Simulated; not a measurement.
# Sm6Ge10, a composed functional: a self-consistent calculation at fixed positions

Program: an electronic-structure code (development build), plane waves with its own PAW datasets. The cell is strained, with displaced atoms. It was generated, and needn't be a real material.

## Input

Lengths are in Å, energies in eV and positions fractional. Keys for the starting density, mixing and convergence are left out.

```yaml
crystal:
  lattice:
    - [7.0188, 0.074681, 0.04175]
    - [-3.444724, 5.945737, 0.088653]
    - [0.051201, 0.155099, 8.623472]
  atoms:
    - { symbol: Sm, position: [0.347767, 0.972702, 0.023875] }
    - { symbol: Sm, position: [0.634061, 0.670176, 0.533615] }
    - { symbol: Sm, position: [0.981705, 0.300521, 0.993627] }
    - { symbol: Sm, position: [0.326852, 0.946425, 0.481463] }
    - { symbol: Sm, position: [0.708307, 0.717483, 0.000166] }
    - { symbol: Sm, position: [0.936281, 0.298353, 0.512893] }
    - { symbol: Ge, position: [0.394253, 0.374892, 0.22966] }
    - { symbol: Ge, position: [0.950122, 0.631636, 0.214208] }
    - { symbol: Ge, position: [0.695382, 0.077179, 0.268733] }
    - { symbol: Ge, position: [0.336834, 0.389948, 0.78322] }
    - { symbol: Ge, position: [0.573004, 0.864899, 0.756606] }
    - { symbol: Ge, position: [0.022775, 0.640494, 0.751916] }
    - { symbol: Ge, position: [0.284702, 0.638711, 0.255396] }
    - { symbol: Ge, position: [0.721585, 0.326977, 0.737639] }
    - { symbol: Ge, position: [0.95375, 0.997714, 0.271675] }
    - { symbol: Ge, position: [0.02683, 0.988947, 0.73452] }
kpoints:
  mp_grid: { grid: [3, 3, 2], shift: [0.0, 0.0, 0.5] }
magnetization:
  spin_polarized: false
scf:
  occupations: { method: fermi_dirac }
  lower_state_search: "off"
hamiltonian:
  pseudopotentials: { kind: paw }
  xc:
    exchange: { pbe: { weight: 1.0, kappa: 0.895, mu: 0.1262 } }
    correlation: pbesol
basis:
  ecutwfc: 420
```

## Result

- Free energy: -91426.3983 eV per cell, -5714.1499 eV per atom (its zero depends on the PAW datasets)
- Energy extrapolated to zero smearing: -91424.1136 eV per cell
- Valence electrons: 236
- k-points at the start of the run: 9
- Spin: not polarised

Electrons near each atom are the smooth valence density's integral over a sphere (radii in Å: Sm 1.40, Ge 1.40). The spheres may overlap, only waves up to 11 Å⁻¹ are summed, and the values aren't ionic charges.

| Atom | Electrons |
|---|---|
| Sm 1 | 13.69 |
| Sm 2 | 13.80 |
| Sm 3 | 13.77 |
| Sm 4 | 13.70 |
| Sm 5 | 13.84 |
| Sm 6 | 13.89 |
| Ge 7 | 12.89 |
| Ge 8 | 13.07 |
| Ge 9 | 13.34 |
| Ge 10 | 12.88 |
| Ge 11 | 13.10 |
| Ge 12 | 13.27 |
| Ge 13 | 13.24 |
| Ge 14 | 13.31 |
| Ge 15 | 13.25 |
| Ge 16 | 13.04 |

Long-wave Fourier components of the smooth valence density, as its integral over the cell times exp(-iG·r), in electrons:

| h k l | d, Å | Re | Im |
|---|---|---|---|
| 0 0 1 | 8.619 | 2.27 | 1.22 |
| 1 0 0 | 6.109 | 11.3 | 9.59 |
| 1 -1 0 | 5.997 | -3.10 | 13.7 |
| 0 1 0 | 5.979 | 3.97 | 11.2 |
| 1 0 1 | 5.052 | -7.13 | -4.20 |
| 0 1 1 | 4.998 | -1.49 | -5.27 |
| 1 -1 -1 | 4.942 | -1.87 | -5.78 |
| 1 0 -1 | 4.919 | 11.5 | -3.31 |
| 1 -1 1 | 4.903 | 13.0 | 0.25 |
| 0 1 -1 | 4.832 | -7.18 | 6.06 |
| 0 0 2 | 4.309 | -44.2 | -5.93 |
| 1 0 2 | 3.569 | -3.79 | 0.34 |
| 0 1 2 | 3.557 | 14.4 | 6.13 |
| 1 -1 -2 | 3.514 | 2.32 | 0.50 |

This state isn't known to be the ground state.
